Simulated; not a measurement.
# O6Pb2TePd, r2SCAN with spin-orbit coupling: a self-consistent calculation at fixed positions

Program: an electronic-structure code (development build), plane waves with its own PAW datasets. The cell is a known structure type with other elements put in, at an estimated volume. It was generated, and needn't be a real material.

## Input

Lengths are in Å, energies in eV and positions fractional. Keys for the starting density, mixing and convergence are left out.

```yaml
crystal:
  lattice:
    - [0.0, 3.940468, 3.940468]
    - [3.940468, 0.0, 3.940468]
    - [3.940468, 3.940468, 0.0]
  atoms:
    - { symbol: O, position: [0.7393, 0.2607, 0.2607] }
    - { symbol: O, position: [0.2607, 0.7393, 0.2607] }
    - { symbol: O, position: [0.2607, 0.7393, 0.7393] }
    - { symbol: O, position: [0.7393, 0.2607, 0.7393] }
    - { symbol: O, position: [0.2607, 0.2607, 0.7393] }
    - { symbol: O, position: [0.7393, 0.7393, 0.2607] }
    - { symbol: Pb, position: [0.25, 0.25, 0.25] }
    - { symbol: Pb, position: [0.75, 0.75, 0.75] }
    - { symbol: Te, position: [0.5, 0.5, 0.5] }
    - { symbol: Pd, position: [0.0, 0.0, 0.0] }
kpoints:
  mp_grid: { grid: [4, 4, 4], shift: [0.0, 0.0, 0.0] }
magnetization:
  noncollinear: true
  spin_orbit: true
scf:
  occupations: { method: cold, width: 0.0559 }
hamiltonian:
  pseudopotentials: { kind: paw_fr }
  xc: r2scan
basis:
  ecutwfc: 500
```

## Result

- Free energy: -41140.4511 eV per cell, -4114.0451 eV per atom (its zero depends on the PAW datasets)
- Energy extrapolated to zero smearing: -41140.4512 eV per cell
- Valence electrons: 98
- k-points at the start of the run: 8
- Spin: spinor wavefunctions, with every site's spin moment under 0.01 μB

Electrons near each atom are the smooth valence density's integral over a sphere (radii in Å: O 0.95, Pb 1.40, Te 1.40, Pd 1.40). The spheres may overlap, only waves up to 11 Å⁻¹ are summed, and the values aren't ionic charges.

| Atom | Electrons |
|---|---|
| O 1 | 5.81 |
| O 2 | 5.81 |
| O 3 | 5.81 |
| O 4 | 5.81 |
| O 5 | 5.81 |
| O 6 | 5.81 |
| Pb 7 | 11.79 |
| Pb 8 | 11.79 |
| Te 9 | 15.79 |
| Pd 10 | 17.68 |

Long-wave Fourier components of the smooth valence density, as its integral over the cell times exp(-iG·r), in electrons:

| h k l | d, Å | Re | Im |
|---|---|---|---|
| 0 1 0 | 4.550 | 0.41 | 0.00 |
| 1 0 0 | 4.550 | 0.41 | 0.00 |
| 0 0 1 | 4.550 | 0.41 | 0.00 |
| 1 1 1 | 4.550 | 0.41 | 0.00 |
| 0 1 1 | 3.941 | 16.5 | 0.00 |
| 1 0 1 | 3.941 | 16.5 | 0.00 |
| 1 1 0 | 3.941 | 16.5 | 0.00 |
| 0 1 -1 | 2.786 | 24.8 | 0.00 |
| 1 0 -1 | 2.786 | 24.8 | 0.00 |
| 1 -1 0 | 2.786 | 24.8 | 0.00 |
| 1 1 2 | 2.786 | 24.8 | 0.00 |
| 1 2 1 | 2.786 | 24.8 | 0.00 |
| 2 1 1 | 2.786 | 24.8 | 0.00 |
| 0 2 1 | 2.376 | 2.46 | 0.00 |

A later search on this cell and these settings reached a lower state, so the state above isn't the ground state.
